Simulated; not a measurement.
# Y2B6Rh2, r2SCAN: a self-consistent calculation at fixed positions

Program: an electronic-structure code (development build), plane waves with its own PAW datasets. The cell is a known structure type with other elements put in, at an estimated volume. It was generated, and needn't be a real material.

## Input

Lengths are in Å, energies in eV and positions fractional. Keys for the starting density, mixing and convergence are left out.

```yaml
crystal:
  lattice:
    - [6.701599, 0.0, 0.0]
    - [0.0, 3.110272, 0.0]
    - [-1.070894, 0.0, 5.216972]
  atoms:
    - { symbol: "Y", position: [0.2909, 0.25, 0.8236] }
    - { symbol: "Y", position: [0.7091, 0.75, 0.1764] }
    - { symbol: B, position: [0.992, 0.25, 0.41] }
    - { symbol: B, position: [0.008, 0.75, 0.59] }
    - { symbol: Rh, position: [0.7783, 0.25, 0.6903] }
    - { symbol: Rh, position: [0.2217, 0.75, 0.3097] }
    - { symbol: B, position: [0.996, 0.25, 0.085] }
    - { symbol: B, position: [0.004, 0.75, 0.915] }
    - { symbol: B, position: [0.475, 0.25, 0.416] }
    - { symbol: B, position: [0.525, 0.75, 0.584] }
kpoints:
  mp_grid: { grid: [3, 6, 4], shift: [0.5, 0.5, 0.0] }
magnetization:
  spin_polarized: false
scf:
  occupations: { method: fermi_dirac }
  lower_state_search: "off"
hamiltonian:
  pseudopotentials: { kind: paw }
  xc: r2scan
basis:
  ecutwfc: 500
```

## Result

- Free energy: -21494.0491 eV per cell, -2149.4049 eV per atom (its zero depends on the PAW datasets)
- Energy extrapolated to zero smearing: -21493.9781 eV per cell
- Valence electrons: 74
- k-points at the start of the run: 21
- Spin: not polarised

Electrons near each atom are the smooth valence density's integral over a sphere (radii in Å: Y 1.40, B 1.15, Rh 1.40). The spheres may overlap, only waves up to 11 Å⁻¹ are summed, and the values aren't ionic charges.

| Atom | Electrons |
|---|---|
| Y 1 | 9.18 |
| Y 2 | 9.18 |
| B 3 | 3.35 |
| B 4 | 3.35 |
| Rh 5 | 16.69 |
| Rh 6 | 16.69 |
| B 7 | 3.35 |
| B 8 | 3.35 |
| B 9 | 3.10 |
| B 10 | 3.10 |

Long-wave Fourier components of the smooth valence density, as its integral over the cell times exp(-iG·r), in electrons:

| h k l | d, Å | Re | Im |
|---|---|---|---|
| 1 0 0 | 6.565 | 5.92 | 0.00 |
| 0 0 1 | 5.217 | -7.12 | 0.00 |
| 1 0 -1 | 4.555 | 12.3 | 0.00 |
| 1 0 1 | 3.735 | -11.4 | 0.00 |
| 2 0 0 | 3.282 | -22.4 | 0.00 |
| 2 0 -1 | 3.070 | 11.9 | 0.00 |
| 1 1 0 | 2.811 | 10.3 | 0.00 |
| 1 -1 0 | 2.811 | -10.3 | 0.00 |
| 0 1 1 | 2.671 | 22.4 | 0.00 |
| 0 1 -1 | 2.671 | -22.4 | 0.00 |
| 1 0 -2 | 2.611 | -19.6 | 0.00 |
| 0 0 2 | 2.608 | -16.1 | 0.00 |
| 1 1 -1 | 2.568 | -10.0 | 0.00 |
| 1 -1 -1 | 2.568 | 10.0 | 0.00 |

This state isn't known to be the ground state.
